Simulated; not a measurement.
# Cu2Ga2S4, PBE: a self-consistent calculation at fixed positions

Program: an electronic-structure code (development build), plane waves with its own PAW datasets. The cell is strained, with displaced atoms. It was generated, and needn't be a real material.

## Input

Lengths are in Å, energies in eV and positions fractional. Keys for the starting density, mixing and convergence are left out.

```yaml
crystal:
  lattice:
    - [0.013785, 5.299798, 0.049654]
    - [5.510682, 0.013785, 0.15975]
    - [2.605797, 2.608167, -5.067663]
  atoms:
    - { symbol: Cu, position: [0.026268, 0.958539, 0.033981], spin: 1, spin_axis: [0.03569, -0.66817, 0.74315] }
    - { symbol: Cu, position: [0.763383, 0.216766, 0.486588], spin: 1, spin_axis: [0.84713, 0.3318, -0.41506] }
    - { symbol: Ga, position: [0.50083, 0.538612, 0.968968] }
    - { symbol: Ga, position: [0.260931, 0.736513, 0.51435] }
    - { symbol: S, position: [0.380272, 0.417313, 0.744644] }
    - { symbol: S, position: [0.618669, 0.127375, 0.260843] }
    - { symbol: S, position: [0.837215, 0.804523, 0.78138] }
    - { symbol: S, position: [0.109061, 0.609712, 0.304795] }
kpoints:
  mp_grid: { grid: [4, 4, 4], shift: [0.5, 0.0, 0.5] }
magnetization:
  noncollinear: true
  spin_orbit: false
scf:
  occupations: { method: fermi_dirac }
hamiltonian:
  pseudopotentials: { kind: paw }
  xc: pbe
basis:
  ecutwfc: 420
```

## Result

- Free energy: -24426.3882 eV per cell, -3053.2985 eV per atom (its zero depends on the PAW datasets)
- Energy extrapolated to zero smearing: -24426.3881 eV per cell
- Valence electrons: 88
- k-points at the start of the run: 32
- Spin: spinor wavefunctions, with every site's spin moment under 0.01 μB

Electrons near each atom are the smooth valence density's integral over a sphere (radii in Å: Cu 1.40, Ga 1.40, S 1.32). The spheres may overlap, only waves up to 11 Å⁻¹ are summed, and the values aren't ionic charges.

| Atom | Electrons |
|---|---|
| Cu 1 | 18.47 |
| Cu 2 | 18.72 |
| Ga 3 | 12.83 |
| Ga 4 | 12.68 |
| S 5 | 5.69 |
| S 6 | 5.52 |
| S 7 | 5.76 |
| S 8 | 5.59 |

Long-wave Fourier components of the smooth valence density, as the integral over the cell of the density times exp(-iG·r), in electrons:

| h k l | d, Å | Re | Im |
|---|---|---|---|
| 0 0 1 | 5.165 | -1.59 | -1.79 |
| 0 1 0 | 4.981 | 5.66 | 2.99 |
| 1 0 0 | 4.751 | 5.69 | 4.25 |
| 0 1 1 | 4.742 | 0.01 | 4.51 |
| 1 0 1 | 4.680 | 6.07 | -13.8 |
| 1 1 1 | 3.825 | 0.75 | -6.46 |
| 1 -1 0 | 3.809 | -1.03 | 1.82 |
| 1 1 0 | 3.157 | 46.2 | 11.9 |
| 1 -1 1 | 3.107 | 44.9 | 0.46 |
| 1 -1 -1 | 3.026 | 47.8 | -19.2 |
| 0 1 -1 | 3.000 | 6.86 | 17.6 |
| 1 1 2 | 2.997 | 44.1 | -10.7 |
| 1 0 -1 | 2.912 | 3.16 | -1.37 |
| 1 0 2 | 2.863 | 1.05 | -4.71 |

This state isn't known to be the ground state.
